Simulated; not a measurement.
# Mg2W2O8Pt, r2SCAN: a self-consistent calculation at fixed positions

Program: an electronic-structure code (development build), plane waves with its own PAW datasets. The cell is a crystal's, with a point defect. It was generated, and needn't be a real material.

## Input

Lengths are in Å, energies in eV and positions fractional. Keys for the starting density, mixing and convergence are left out.

```yaml
crystal:
  lattice:
    - [4.95358, -0.027752, -0.014794]
    - [-0.033585, 6.061034, 0.001279]
    - [-0.091135, 0.001537, 5.27503]
  atoms:
    - { symbol: Mg, position: [0.518625, 0.692247, 0.268331] }
    - { symbol: Mg, position: [0.505685, 0.347404, 0.722557] }
    - { symbol: W, position: [0.98368, 0.169349, 0.272927] }
    - { symbol: W, position: [0.995811, 0.825758, 0.741699] }
    - { symbol: O, position: [0.201838, 0.110814, 0.941345] }
    - { symbol: O, position: [0.746114, 0.075074, 0.547258] }
    - { symbol: O, position: [0.757122, 0.910376, 0.068981] }
    - { symbol: O, position: [0.217627, 0.861873, 0.434419] }
    - { symbol: O, position: [0.233129, 0.398527, 0.401216] }
    - { symbol: O, position: [0.77257, 0.360903, 0.084069] }
    - { symbol: O, position: [0.726904, 0.638862, 0.576724] }
    - { symbol: O, position: [0.228895, 0.609336, 0.883623] }
    - { symbol: Pt, position: [0.039759, 0.313141, 0.800393] }
kpoints:
  mp_grid: { grid: [4, 3, 4], shift: [0.0, 0.0, 0.5] }
magnetization:
  spin_polarized: false
scf:
  occupations: { method: fermi_dirac }
  lower_state_search: "off"
hamiltonian:
  pseudopotentials: { kind: paw }
  xc: r2scan
basis:
  ecutwfc: 500
```

## Result

- Free energy: -41730.7867 eV per cell, -3210.0605 eV per atom (its zero depends on the PAW datasets)
- Energy extrapolated to zero smearing: -41730.7151 eV per cell
- Valence electrons: 114
- k-points at the start of the run: 24
- Spin: not polarised

Electrons near each atom are the smooth valence density's integral over a sphere (radii in Å: Mg 1.40, W 1.40, O 0.95, Pt 1.40). The spheres may overlap, only waves up to 11 Å⁻¹ are summed, and the values aren't ionic charges.

| Atom | Electrons |
|---|---|
| Mg 1 | 9.29 |
| Mg 2 | 9.27 |
| W 3 | 12.84 |
| W 4 | 12.67 |
| O 5 | 6.08 |
| O 6 | 5.73 |
| O 7 | 5.68 |
| O 8 | 5.70 |
| O 9 | 5.69 |
| O 10 | 5.80 |
| O 11 | 5.76 |
| O 12 | 5.76 |
| Pt 13 | 18.28 |

Long-wave Fourier components of the smooth valence density, as its integral over the cell times exp(-iG·r), in electrons:

| h k l | d, Å | Re | Im |
|---|---|---|---|
| 0 1 0 | 6.061 | -1.78 | -11.8 |
| 0 0 1 | 5.275 | -0.71 | 13.5 |
| 1 0 0 | 4.952 | 22.4 | -0.67 |
| 0 1 1 | 3.980 | 5.46 | -14.0 |
| 0 1 -1 | 3.978 | -6.64 | 0.52 |
| 1 -1 0 | 3.856 | 14.2 | 18.1 |
| 1 1 0 | 3.814 | 8.96 | -8.51 |
| 1 0 -1 | 3.647 | 1.13 | -12.2 |
| 1 0 1 | 3.575 | 11.5 | 9.82 |
| 1 -1 -1 | 3.137 | -17.7 | 2.09 |
| 1 1 -1 | 3.114 | 12.8 | 0.68 |
| 1 -1 1 | 3.089 | 11.9 | 3.57 |
| 1 1 1 | 3.068 | -19.5 | -9.21 |
| 0 2 0 | 3.030 | -18.3 | 9.90 |

This state isn't known to be the ground state.
